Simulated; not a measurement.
# HfLi2F6, r2SCAN: a self-consistent calculation at fixed positions

Program: an electronic-structure code (development build), plane waves with its own PAW datasets. The cell is a known structure type with other elements put in, at an estimated volume, with no exact symmetry. It was generated, and needn't be a real material.

## Input

Lengths are in Å, energies in eV and positions fractional. Keys for the starting density, mixing and convergence are left out.

```yaml
crystal:
  lattice:
    - [2.54080629, 4.27477553, 0.01982283]
    - [-2.4951741, 4.24842927, 0.06042996]
    - [-0.03791364, 0.04326183, 4.46421944]
  atoms:
    - { symbol: Hf, position: [0.986927, 0.01417, 0.014461] }
    - { symbol: Li, position: [0.340252, 0.328028, 0.507376] }
    - { symbol: Li, position: [0.670142, 0.668184, 0.497841] }
    - { symbol: F, position: [0.022471, 0.314344, 0.240384] }
    - { symbol: F, position: [0.667302, 0.001441, 0.238969] }
    - { symbol: F, position: [0.343916, 0.667517, 0.253011] }
    - { symbol: F, position: [0.681192, 0.332868, 0.719002] }
    - { symbol: F, position: [0.304728, 0.99447, 0.734108] }
    - { symbol: F, position: [0.013688, 0.684524, 0.736049] }
kpoints:
  mp_grid: { grid: [4, 4, 4], shift: [0.5, 0.5, 0.5] }
magnetization:
  spin_polarized: false
scf:
  occupations: { method: fermi_dirac }
  lower_state_search: "off"
hamiltonian:
  pseudopotentials: { kind: paw }
  xc: r2scan
basis:
  ecutwfc: 500
```

## Result

- Free energy: -21017.4196 eV per cell, -2335.2688 eV per atom (its zero depends on the PAW datasets)
- Energy extrapolated to zero smearing: -21017.4196 eV per cell
- Valence electrons: 74
- k-points at the start of the run: 32
- Spin: not polarised

Electrons near each atom are the smooth valence density's integral over a sphere (radii in Å: Hf 1.40, Li 1.40, F 0.96). The spheres may overlap, only waves up to 11 Å⁻¹ are summed, and the values aren't ionic charges.

| Atom | Electrons |
|---|---|
| Hf 1 | 24.73 |
| Li 2 | 3.55 |
| Li 3 | 3.60 |
| F 4 | 6.84 |
| F 5 | 6.84 |
| F 6 | 6.79 |
| F 7 | 6.80 |
| F 8 | 6.81 |
| F 9 | 6.79 |

Long-wave Fourier components of the smooth valence density, as its integral over the cell times exp(-iG·r), in electrons:

| h k l | d, Å | Re | Im |
|---|---|---|---|
| 0 0 1 | 4.463 | 14.7 | -1.88 |
| 1 0 0 | 4.356 | 19.5 | 0.30 |
| 0 1 0 | 4.315 | 19.7 | -1.66 |
| 1 1 0 | 4.261 | 20.6 | -1.04 |
| 0 1 1 | 3.140 | 19.0 | -3.13 |
| 1 0 -1 | 3.124 | 19.5 | 1.21 |
| 1 1 1 | 3.112 | 18.3 | 0.46 |
| 1 0 1 | 3.110 | 20.2 | 1.47 |
| 0 1 -1 | 3.065 | 20.6 | 0.15 |
| 1 1 -1 | 3.053 | 18.0 | -0.34 |
| 1 -1 0 | 2.518 | 5.44 | 2.97 |
| 2 1 0 | 2.486 | 3.09 | 1.45 |
| 1 2 0 | 2.463 | 3.32 | -0.81 |
| 0 0 2 | 2.232 | -9.64 | -6.98 |

This state isn't known to be the ground state.
